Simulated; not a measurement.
# Cr2Na4F8, a composed functional: a self-consistent calculation at fixed positions

Program: an electronic-structure code (development build), plane waves with its own PAW datasets. The cell is a slab in vacuum. It was generated, and needn't be a real material.

## Input

Lengths are in Å, energies in eV and positions fractional. Keys for the starting density, mixing and convergence are left out.

```yaml
crystal:
  lattice:
    - [5.649336, 0.0, 0.0]
    - [-0.102175, -9.46487, 0.0]
    - [0.0, 0.0, 14.808937]
  atoms:
    - { symbol: Cr, position: [0.001696, 0.00356, 0.055005] }
    - { symbol: Cr, position: [0.492939, 0.500635, 0.050504] }
    - { symbol: Na, position: [0.408035, 0.178957, 0.170142] }
    - { symbol: Na, position: [0.053191, 0.669352, 0.161053] }
    - { symbol: Na, position: [0.533078, 0.801071, 0.160545] }
    - { symbol: Na, position: [0.909859, 0.30222, 0.17106] }
    - { symbol: F, position: [0.24565, 0.436478, 0.175828] }
    - { symbol: F, position: [0.232231, 0.93649, 0.153071] }
    - { symbol: F, position: [0.725662, 0.539633, 0.151057] }
    - { symbol: F, position: [0.736701, 0.048422, 0.18768] }
    - { symbol: F, position: [0.147414, 0.203412, 0.052525] }
    - { symbol: F, position: [0.348329, 0.687928, 0.046204] }
    - { symbol: F, position: [0.861341, 0.816336, 0.047401] }
    - { symbol: F, position: [0.638945, 0.31285, 0.055672] }
kpoints:
  mp_grid: { grid: [3, 2, 1], shift: [0.5, 0.5, 0.0] }
magnetization:
  spin_polarized: false
scf:
  occupations: { method: fermi_dirac, width: 0.0315 }
  lower_state_search: "off"
hamiltonian:
  pseudopotentials: { kind: paw }
  xc: { exchange: r2scan, correlation: pbe }
basis:
  ecutwfc: 500
```

## Result

- Free energy: -19200.9313 eV per cell, -1371.4951 eV per atom (its zero depends on the PAW datasets)
- Energy extrapolated to zero smearing: -19200.9312 eV per cell
- Valence electrons: 120
- k-points at the start of the run: 3
- Spin: not polarised

Electrons near each atom are the smooth valence density's integral over a sphere (radii in Å: Cr 1.40, Na 1.40, F 0.96). The spheres may overlap, only waves up to 11 Å⁻¹ are summed, and the values aren't ionic charges.

| Atom | Electrons |
|---|---|
| Cr 1 | 13.03 |
| Cr 2 | 13.14 |
| Na 3 | 8.26 |
| Na 4 | 8.25 |
| Na 5 | 8.30 |
| Na 6 | 8.26 |
| F 7 | 6.72 |
| F 8 | 6.75 |
| F 9 | 6.75 |
| F 10 | 6.71 |
| F 11 | 6.73 |
| F 12 | 6.75 |
| F 13 | 6.74 |
| F 14 | 6.75 |

Long-wave Fourier components of the smooth valence density, as its integral over the cell times exp(-iG·r), in electrons:

| h k l | d, Å | Re | Im |
|---|---|---|---|
| 0 0 1 | 14.809 | 84.1 | -71.9 |
| 0 1 0 | 9.465 | -1.11 | -1.20 |
| 0 1 1 | 7.975 | -3.70 | 0.95 |
| 0 1 -1 | 7.975 | 0.69 | 0.85 |
| 0 0 2 | 7.404 | 12.6 | -84.4 |
| 0 1 2 | 5.832 | -1.60 | 4.67 |
| 0 1 -2 | 5.832 | -1.47 | 2.48 |
| 1 0 0 | 5.649 | -0.73 | -2.29 |
| 1 0 1 | 5.278 | -1.38 | -1.73 |
| 1 0 -1 | 5.278 | 0.57 | -2.58 |
| 0 0 3 | 4.936 | -28.4 | -41.5 |
| 1 -1 0 | 4.874 | 18.0 | 0.46 |
| 1 1 0 | 4.828 | 20.2 | -1.18 |
| 0 2 0 | 4.732 | 3.04 | 0.05 |

This state isn't known to be the ground state.
